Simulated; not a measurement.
# PtSnHf, PBE: a self-consistent calculation at fixed positions

Program: an electronic-structure code (development build), plane waves with its own PAW datasets. The cell is strained, with displaced atoms. It was generated, and needn't be a real material.

## Input

Lengths are in Å, energies in eV and positions fractional. Keys for the starting density, mixing and convergence are left out.

```yaml
crystal:
  lattice:
    - [-0.076339, 3.135573, 2.98358]
    - [3.012336, 0.024889, 2.882351]
    - [3.10098, 3.122988, -0.063755]
  atoms:
    - { symbol: Pt, position: [0.482498, 0.52163, 0.487276] }
    - { symbol: Sn, position: [0.996393, 0.988392, 0.011673] }
    - { symbol: Hf, position: [0.240208, 0.251853, 0.262786] }
kpoints:
  mp_grid: { grid: [5, 5, 5], shift: [0.0, 0.0, 0.0] }
magnetization:
  spin_polarized: false
scf:
  occupations: { method: fermi_dirac }
  lower_state_search: "off"
hamiltonian:
  pseudopotentials: { kind: paw }
  xc: pbe
basis:
  ecutwfc: 420
```

## Result

- Free energy: -34268.1065 eV per cell, -11422.7022 eV per atom (its zero depends on the PAW datasets)
- Energy extrapolated to zero smearing: -34268.0829 eV per cell
- Valence electrons: 58
- k-points at the start of the run: 63
- Spin: not polarised

Electrons near each atom are the smooth valence density's integral over a sphere (radii in Å: Pt 1.40, Sn 1.40, Hf 1.40). The spheres may overlap, only waves up to 11 Å⁻¹ are summed, and the values aren't ionic charges.

| Atom | Electrons |
|---|---|
| Pt 1 | 17.24 |
| Sn 2 | 12.70 |
| Hf 3 | 24.59 |

Long-wave Fourier components of the smooth valence density, as the integral over the cell of the density times exp(-iG·r), in electrons:

| h k l | d, Å | Re | Im |
|---|---|---|---|
| 1 0 0 | 3.604 | -1.90 | -20.5 |
| 0 0 1 | 3.583 | -4.69 | -20.9 |
| 1 1 1 | 3.482 | -2.50 | 18.5 |
| 0 1 0 | 3.444 | -3.21 | -16.6 |
| 1 0 1 | 3.117 | 1.55 | 2.05 |
| 0 1 1 | 3.091 | 1.79 | 1.01 |
| 1 1 0 | 2.961 | 1.48 | -0.38 |
| 1 1 2 | 2.200 | 26.6 | -0.79 |
| 1 0 -1 | 2.199 | 26.7 | 2.69 |
| 1 -1 0 | 2.190 | 26.3 | 2.48 |
| 2 1 1 | 2.160 | 26.1 | 1.85 |
| 0 1 -1 | 2.134 | 25.5 | 0.20 |
| 1 2 1 | 2.083 | 24.9 | -0.57 |
| 0 1 2 | 1.887 | 1.03 | 10.6 |

This state isn't known to be the ground state.
